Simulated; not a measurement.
# Ba2CuBrO2, PBE0: a self-consistent calculation at fixed positions

Program: an electronic-structure code (development build), plane waves with its own PAW datasets. The cell is strained, with displaced atoms. It was generated, and needn't be a real material.

## Input

Lengths are in Å, energies in eV and positions fractional. Keys for the starting density, mixing and convergence are left out.

```yaml
crystal:
  lattice:
    - [4.37252, 0.165895, 0.030085]
    - [-2.042591, 3.640929, -0.005021]
    - [-2.06946, 1.18485, 9.844916]
  atoms:
    - { symbol: Ba, position: [0.769475, 0.252753, 0.240496], spin: 0.0 }
    - { symbol: Ba, position: [0.281009, 0.761725, 0.751179], spin: 0.0 }
    - { symbol: Cu, position: [0.523889, 0.500102, 0.502178], spin: 1.0 }
    - { symbol: Br, position: [0.0177, 0.000792, 0.001288], spin: 0.0 }
    - { symbol: O, position: [0.425694, 0.567331, 0.31289], spin: 0.0 }
    - { symbol: O, position: [0.528695, 0.42991, 0.687853], spin: 0.0 }
kpoints:
  mp_grid: { grid: [3, 3, 1], shift: [0, 0, 0] }
magnetization:
  spin_polarized: true
scf:
  occupations: { method: fermi_dirac }
hamiltonian:
  pseudopotentials: { kind: paw }
  xc: pbe0
basis:
  ecutwfc: 420
```

## Result

The hybrid ran on the mesh above. Its free energy and density were then corrected to a 5×5×2 mesh, by adding the change that a PBE run showed between the two meshes.

- Free energy: -22457.9163 eV per cell, -3742.9861 eV per atom (its zero depends on the PAW datasets)
- Valence electrons: 58
- k-points at the start of the run: 5
- Spin: collinear, with every site's spin moment under 0.01 μB

Electrons near each atom are the smooth valence density's integral over a sphere (radii in Å: Ba 1.40, Cu 1.40, Br 1.40, O 0.95). The spheres may overlap, only waves up to 11 Å⁻¹ are summed, and the values aren't ionic charges.

| Atom | Electrons |
|---|---|
| Ba 1 | 7.37 |
| Ba 2 | 7.42 |
| Cu 3 | 18.96 |
| Br 4 | 6.14 |
| O 5 | 5.66 |
| O 6 | 5.71 |

Long-wave Fourier components of the smooth valence density, as its integral over the cell times exp(-iG·r), in electrons:

| h k l | d, Å | Re | Im |
|---|---|---|---|
| 0 0 1 | 9.856 | -15.9 | 0.22 |
| 0 0 2 | 4.928 | 1.47 | -1.16 |
| 1 0 0 | 3.868 | -21.9 | 0.53 |
| 1 0 -1 | 3.752 | 17.0 | 0.17 |
| 0 1 0 | 3.685 | -20.9 | -0.09 |
| 1 -1 -1 | 3.611 | -21.2 | 0.51 |
| 0 1 1 | 3.608 | 17.8 | -0.05 |
| 1 -1 0 | 3.544 | 17.5 | -0.74 |
| 1 0 1 | 3.466 | 28.2 | -3.98 |
| 0 1 -1 | 3.314 | 26.4 | -0.37 |
| 0 0 3 | 3.285 | -3.55 | 0.40 |
| 1 -1 -2 | 3.256 | 25.8 | -3.45 |
| 1 0 -2 | 3.231 | -7.59 | 2.25 |
| 0 1 2 | 3.153 | -9.10 | 0.36 |

This state isn't known to be the ground state.
